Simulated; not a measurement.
# Hg2Y2, a composed functional: a self-consistent calculation at fixed positions

Program: an electronic-structure code (development build), plane waves with its own PAW datasets. The cell is strained, with displaced atoms. It was generated, and needn't be a real material.

## Input

Lengths are in Å, energies in eV and positions fractional. Keys for the starting density, mixing and convergence are left out.

```yaml
crystal:
  lattice:
    - [3.839828, 0.057589, -3.704083]
    - [0.011889, 3.806122, -0.045699]
    - [3.892492, -0.03381, 3.756747]
  atoms:
    - { symbol: Hg, position: [0.03294, 0.971587, 0.92584] }
    - { symbol: Hg, position: [0.467979, 0.934396, 0.419074] }
    - { symbol: "Y", position: [0.958794, 0.46597, 0.426978] }
    - { symbol: "Y", position: [0.539699, 0.42314, 0.002447] }
kpoints:
  mp_grid: { grid: [2, 3, 2], shift: [0, 0, 0] }
magnetization:
  spin_polarized: false
scf:
  occupations: { method: gaussian, width: 0.0445 }
hamiltonian:
  pseudopotentials: { kind: paw }
  xc: { preset: r2scan0, exx: 0.248 }
basis:
  ecutwfc: 500
```

## Result

The hybrid ran on the mesh above. Its free energy and density were then corrected to a 4×5×4 mesh, by adding the change that an r2SCAN run showed between the two meshes.

- Free energy: -35370.7181 eV per cell, -8842.6795 eV per atom (its zero depends on the PAW datasets)
- Valence electrons: 62
- k-points at the start of the run: 8
- Spin: not polarised

Electrons near each atom are the smooth valence density's integral over a sphere (radii in Å: Hg 1.40, Y 1.40). The spheres may overlap, only waves up to 11 Å⁻¹ are summed, and the values aren't ionic charges.

| Atom | Electrons |
|---|---|
| Hg 1 | 18.65 |
| Hg 2 | 18.71 |
| Y 3 | 8.67 |
| Y 4 | 8.71 |

Long-wave Fourier components of the smooth valence density, as its integral over the cell times exp(-iG·r), in electrons:

| h k l | d, Å | Re | Im |
|---|---|---|---|
| 0 0 1 | 5.406 | 1.22 | -4.49 |
| 1 0 0 | 5.331 | 0.01 | -2.79 |
| 1 0 1 | 3.866 | 14.5 | 11.0 |
| 0 1 0 | 3.805 | 15.9 | 4.12 |
| 1 0 -1 | 3.729 | 13.0 | -10.9 |
| 0 1 -1 | 3.131 | 0.00 | -6.28 |
| 1 1 0 | 3.130 | 2.78 | -8.96 |
| 0 1 1 | 3.093 | 1.92 | -1.63 |
| 1 -1 0 | 3.066 | -1.96 | -5.79 |
| 1 1 1 | 2.721 | 22.4 | 19.8 |
| 1 -1 1 | 2.703 | 29.3 | 3.37 |
| 0 0 2 | 2.703 | 20.0 | 22.2 |
| 1 1 -1 | 2.696 | 30.1 | -3.05 |
| 2 0 0 | 2.665 | 28.2 | -0.05 |

This state isn't known to be the ground state.
